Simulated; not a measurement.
# Zn6Nd2Ge3, a composed functional: a self-consistent calculation at fixed positions

Program: an electronic-structure code (development build), plane waves with its own PAW datasets. The cell matches entry 1533558 of the Crystallography Open Database, at 0.976 times its volume per atom.

## Input

Lengths are in Å, energies in eV and positions fractional. Keys for the starting density, mixing and convergence are left out.

```yaml
crystal:
  lattice:
    - [7.576505, 0.0, 0.0]
    - [-3.788253, 6.561447, 0.0]
    - [0.0, 0.0, 4.048944]
  atoms:
    - { symbol: Zn, position: [0.1897, 0.0, 0.0] }
    - { symbol: Zn, position: [0.8103, 0.8103, 0.0] }
    - { symbol: Zn, position: [0.0, 0.1897, 0.0] }
    - { symbol: Nd, position: [0.3333, 0.6667, 0.0] }
    - { symbol: Nd, position: [0.6667, 0.3333, 0.0] }
    - { symbol: Ge, position: [0.3827, 0.0, 0.5] }
    - { symbol: Ge, position: [0.6173, 0.6173, 0.5] }
    - { symbol: Ge, position: [0.0, 0.3827, 0.5] }
    - { symbol: Zn, position: [0.7112, 0.0, 0.5] }
    - { symbol: Zn, position: [0.2888, 0.2888, 0.5] }
    - { symbol: Zn, position: [0.0, 0.7112, 0.5] }
kpoints:
  mp_grid: { grid: [3, 3, 5], shift: [0.0, 0.0, 0.5] }
magnetization:
  spin_polarized: false
scf:
  occupations: { method: fermi_dirac }
  lower_state_search: "off"
hamiltonian:
  pseudopotentials: { kind: paw }
  xc:
    exchange: { pbe: { weight: 1.0, kappa: 0.879, mu: 0.2159 } }
    correlation: pbe
basis:
  ecutwfc: 420
```

## Result

- Free energy: -47451.3386 eV per cell, -4313.7581 eV per atom (its zero depends on the PAW datasets)
- Energy extrapolated to zero smearing: -47450.7104 eV per cell
- Valence electrons: 142
- k-points at the start of the run: 12
- Spin: not polarised

Electrons near each atom are the smooth valence density's integral over a sphere (radii in Å: Zn 1.40, Nd 1.40, Ge 1.40). The spheres may overlap, only waves up to 11 Å⁻¹ are summed, and the values aren't ionic charges.

| Atom | Electrons |
|---|---|
| Zn 1 | 11.48 |
| Zn 2 | 11.48 |
| Zn 3 | 11.48 |
| Nd 4 | 11.58 |
| Nd 5 | 11.58 |
| Ge 6 | 13.18 |
| Ge 7 | 13.18 |
| Ge 8 | 13.18 |
| Zn 9 | 11.36 |
| Zn 10 | 11.36 |
| Zn 11 | 11.36 |

Long-wave Fourier components of the smooth valence density, as its integral over the cell times exp(-iG·r), in electrons:

| h k l | d, Å | Re | Im |
|---|---|---|---|
| 0 1 0 | 6.561 | 7.01 | 0.00 |
| 1 0 0 | 6.561 | 7.01 | 0.00 |
| 1 -1 0 | 6.561 | 7.00 | 0.00 |
| 0 0 1 | 4.049 | -15.8 | 0.00 |
| 1 1 0 | 3.788 | -11.0 | -13.9 |
| 1 -2 0 | 3.788 | -11.0 | -13.9 |
| 2 -1 0 | 3.788 | -11.0 | 13.9 |
| 0 1 1 | 3.446 | 8.52 | 0.00 |
| 0 1 -1 | 3.446 | 8.52 | 0.00 |
| 1 0 1 | 3.446 | 8.52 | 0.00 |
| 1 0 -1 | 3.446 | 8.52 | 0.00 |
| 1 -1 1 | 3.446 | 8.52 | 0.00 |
| 1 -1 -1 | 3.446 | 8.52 | 0.00 |
| 0 2 0 | 3.281 | -5.87 | 0.00 |

This state isn't known to be the ground state.
